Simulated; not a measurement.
# Sr, r2SCAN: a self-consistent calculation at fixed positions

Program: an electronic-structure code (development build), plane waves with its own PAW datasets. The cell is a known structure type with other elements put in, then strained and with its atoms displaced. It was generated, and needn't be a real material.

## Input

Lengths are in Å, energies in eV and positions fractional. Keys for the starting density, mixing and convergence are left out.

```yaml
crystal:
  lattice:
    - [-1.896661, 1.89782, 1.848664]
    - [1.891625, -2.005059, 1.950866]
    - [1.922412, 2.030809, -1.955902]
  atoms:
    - { symbol: Sr, position: [0.917194, 0.928246, 0.985171] }
kpoints:
  mp_grid: { grid: [7, 7, 6], shift: [0.0, 0.5, 0.0] }
magnetization:
  spin_polarized: false
scf:
  occupations: { method: fermi_dirac }
  lower_state_search: "off"
hamiltonian:
  pseudopotentials: { kind: paw }
  xc: r2scan
basis:
  ecutwfc: 500
```

## Result

- Free energy: -3553.9699 eV per cell, -3553.9699 eV per atom (its zero depends on the PAW datasets)
- Energy extrapolated to zero smearing: -3553.9579 eV per cell
- Valence electrons: 10
- k-points at the start of the run: 148
- Spin: not polarised

Electrons near each atom are the smooth valence density's integral over a sphere (radii in Å: Sr 1.40). The spheres may overlap, only waves up to 11 Å⁻¹ are summed, and the values aren't ionic charges.

| Atom | Electrons |
|---|---|
| Sr 1 | 8.27 |

Long-wave Fourier components of the smooth valence density, as its integral over the cell times exp(-iG·r), in electrons:

| h k l | d, Å | Re | Im |
|---|---|---|---|
| 0 1 -1 | 2.807 | 3.92 | 1.47 |
| 0 0 1 | 2.753 | 4.07 | 0.38 |
| 1 -1 0 | 2.717 | 4.01 | 0.28 |
| 1 0 -1 | 2.693 | 3.62 | 1.65 |
| 0 1 0 | 2.687 | 3.58 | 1.73 |
| 1 0 0 | 2.655 | 3.39 | 1.94 |
| 1 -1 1 | 1.962 | 2.26 | 0.37 |
| 1 -1 -1 | 1.907 | 2.11 | -0.05 |
| 1 1 -1 | 1.898 | 1.33 | 1.61 |
| 0 1 -2 | 1.624 | 1.10 | 0.30 |
| 1 -2 1 | 1.608 | 1.04 | -0.31 |
| 1 1 -2 | 1.593 | 0.74 | 0.74 |
| 1 0 -2 | 1.585 | 0.96 | 0.33 |
| 0 2 -1 | 1.583 | 0.70 | 0.73 |

This state isn't known to be the ground state.
